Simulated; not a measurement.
# I2Bi2O2, LDA: a self-consistent calculation at fixed positions

Program: an electronic-structure code (development build), plane waves with its own PAW datasets. The cell is a known structure type with other elements put in, at an estimated volume. It was generated, and needn't be a real material.

## Input

Lengths are in Å, energies in eV and positions fractional. Keys for the starting density, mixing and convergence are left out.

```yaml
crystal:
  lattice:
    - [4.040587, 0.0, 0.0]
    - [0.0, 4.040587, 0.0]
    - [0.0, 0.0, 9.271892]
  atoms:
    - { symbol: I, position: [0.25, 0.25, 0.649] }
    - { symbol: I, position: [0.75, 0.75, 0.351] }
    - { symbol: Bi, position: [0.25, 0.25, 0.206] }
    - { symbol: Bi, position: [0.75, 0.75, 0.794] }
    - { symbol: O, position: [0.75, 0.25, 0.0] }
    - { symbol: O, position: [0.25, 0.75, 0.0] }
kpoints:
  mp_grid: { grid: [5, 5, 2], shift: [0.0, 0.0, 0.5] }
magnetization:
  spin_polarized: false
scf:
  occupations: { method: fermi_dirac, width: 0.0175 }
  lower_state_search: "off"
hamiltonian:
  pseudopotentials: { kind: paw }
  xc: lda
basis:
  ecutwfc: 420
```

## Result

- Free energy: -39989.2609 eV per cell, -6664.8768 eV per atom (its zero depends on the PAW datasets)
- Energy extrapolated to zero smearing: -39989.2593 eV per cell
- Valence electrons: 76
- k-points at the start of the run: 6
- Spin: not polarised

Electrons near each atom are the smooth valence density's integral over a sphere (radii in Å: I 1.40, Bi 1.40, O 0.95). The spheres may overlap, only waves up to 11 Å⁻¹ are summed, and the values aren't ionic charges.

| Atom | Electrons |
|---|---|
| I 1 | 15.12 |
| I 2 | 15.12 |
| Bi 3 | 12.50 |
| Bi 4 | 12.50 |
| O 5 | 5.30 |
| O 6 | 5.30 |

Long-wave Fourier components of the smooth valence density, as its integral over the cell times exp(-iG·r), in electrons:

| h k l | d, Å | Re | Im |
|---|---|---|---|
| 0 0 1 | 9.272 | 0.49 | 0.00 |
| 0 0 2 | 4.636 | -15.6 | 0.00 |
| 0 1 1 | 3.704 | 0.91 | 0.00 |
| 0 1 -1 | 3.704 | -0.91 | 0.00 |
| 1 0 1 | 3.704 | 0.91 | 0.00 |
| 1 0 -1 | 3.704 | -0.91 | 0.00 |
| 0 0 3 | 3.091 | 16.9 | 0.00 |
| 0 1 2 | 3.046 | -27.8 | 0.00 |
| 0 1 -2 | 3.046 | 27.8 | 0.00 |
| 1 0 2 | 3.046 | -27.8 | 0.00 |
| 1 0 -2 | 3.046 | 27.8 | 0.00 |
| 1 1 0 | 2.857 | -25.8 | 0.00 |
| 1 -1 0 | 2.857 | 25.8 | 0.00 |
| 1 1 1 | 2.730 | 15.4 | 0.00 |

This state isn't known to be the ground state.
